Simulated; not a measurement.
# K4N4C4S4, PBE: a self-consistent calculation at fixed positions

Program: an electronic-structure code (development build), plane waves with its own PAW datasets. The cell is strained, with displaced atoms. It was generated, and needn't be a real material.

## Input

Lengths are in Å, energies in eV and positions fractional. Keys for the starting density, mixing and convergence are left out.

```yaml
crystal:
  lattice:
    - [6.562044, -0.003012, -0.006136]
    - [-0.003429, 7.502128, 0.006359]
    - [-0.006113, 0.005566, 6.543817]
  atoms:
    - { symbol: K, position: [0.210937, 0.998444, 0.752036] }
    - { symbol: K, position: [0.781666, 0.497565, 0.248306] }
    - { symbol: K, position: [0.788856, 0.002087, 0.250457] }
    - { symbol: K, position: [0.213492, 0.503006, 0.750846] }
    - { symbol: "N", position: [0.076434, 0.250173, 0.403126] }
    - { symbol: "N", position: [0.918403, 0.245343, 0.900732] }
    - { symbol: "N", position: [0.07662, 0.752613, 0.101282] }
    - { symbol: "N", position: [0.926459, 0.748343, 0.596045] }
    - { symbol: C, position: [0.205582, 0.250571, 0.28659] }
    - { symbol: C, position: [0.792606, 0.246529, 0.780051] }
    - { symbol: C, position: [0.214327, 0.746429, 0.223309] }
    - { symbol: C, position: [0.791685, 0.751818, 0.719244] }
    - { symbol: S, position: [0.386293, 0.247602, 0.086475] }
    - { symbol: S, position: [0.617513, 0.250885, 0.598032] }
    - { symbol: S, position: [0.380674, 0.747297, 0.40959] }
    - { symbol: S, position: [0.614717, 0.75052, 0.905329] }
kpoints:
  mp_grid: { grid: [3, 3, 3], shift: [0.0, 0.0, 0.5] }
magnetization:
  spin_polarized: false
scf:
  occupations: { method: fermi_dirac }
  lower_state_search: "off"
hamiltonian:
  pseudopotentials: { kind: paw }
  xc: pbe
basis:
  ecutwfc: 420
```

## Result

- Free energy: -12304.8933 eV per cell, -769.0558 eV per atom (its zero depends on the PAW datasets)
- Energy extrapolated to zero smearing: -12304.8933 eV per cell
- Valence electrons: 96
- k-points at the start of the run: 14
- Spin: not polarised

Electrons near each atom are the smooth valence density's integral over a sphere (radii in Å: K 1.40, N 1.02, C 1.06, S 1.32). The spheres may overlap, only waves up to 11 Å⁻¹ are summed, and the values aren't ionic charges.

| Atom | Electrons |
|---|---|
| K 1 | 7.85 |
| K 2 | 7.84 |
| K 3 | 7.84 |
| K 4 | 7.84 |
| N 5 | 5.39 |
| N 6 | 5.40 |
| N 7 | 5.24 |
| N 8 | 5.25 |
| C 9 | 4.81 |
| C 10 | 4.96 |
| C 11 | 4.74 |
| C 12 | 4.69 |
| S 13 | 5.46 |
| S 14 | 5.66 |
| S 15 | 5.69 |
| S 16 | 5.59 |

Long-wave Fourier components of the smooth valence density, as its integral over the cell times exp(-iG·r), in electrons:

| h k l | d, Å | Re | Im |
|---|---|---|---|
| 0 1 0 | 7.502 | 0.17 | 0.00 |
| 1 0 0 | 6.562 | 11.9 | 0.07 |
| 0 0 1 | 6.544 | 0.01 | 0.37 |
| 1 -1 0 | 4.941 | -0.25 | 0.14 |
| 1 1 0 | 4.937 | 1.39 | 0.15 |
| 0 1 1 | 4.936 | 0.33 | -0.07 |
| 0 1 -1 | 4.927 | 0.32 | -0.44 |
| 1 0 -1 | 4.638 | -4.21 | 0.31 |
| 1 0 1 | 4.629 | 3.38 | 0.21 |
| 1 -1 -1 | 3.948 | 0.42 | -0.14 |
| 1 1 -1 | 3.942 | -0.01 | 0.14 |
| 1 1 1 | 3.941 | -0.53 | -0.15 |
| 1 -1 1 | 3.939 | 0.41 | -0.36 |
| 0 2 0 | 3.751 | -16.7 | -0.58 |

This state isn't known to be the ground state.
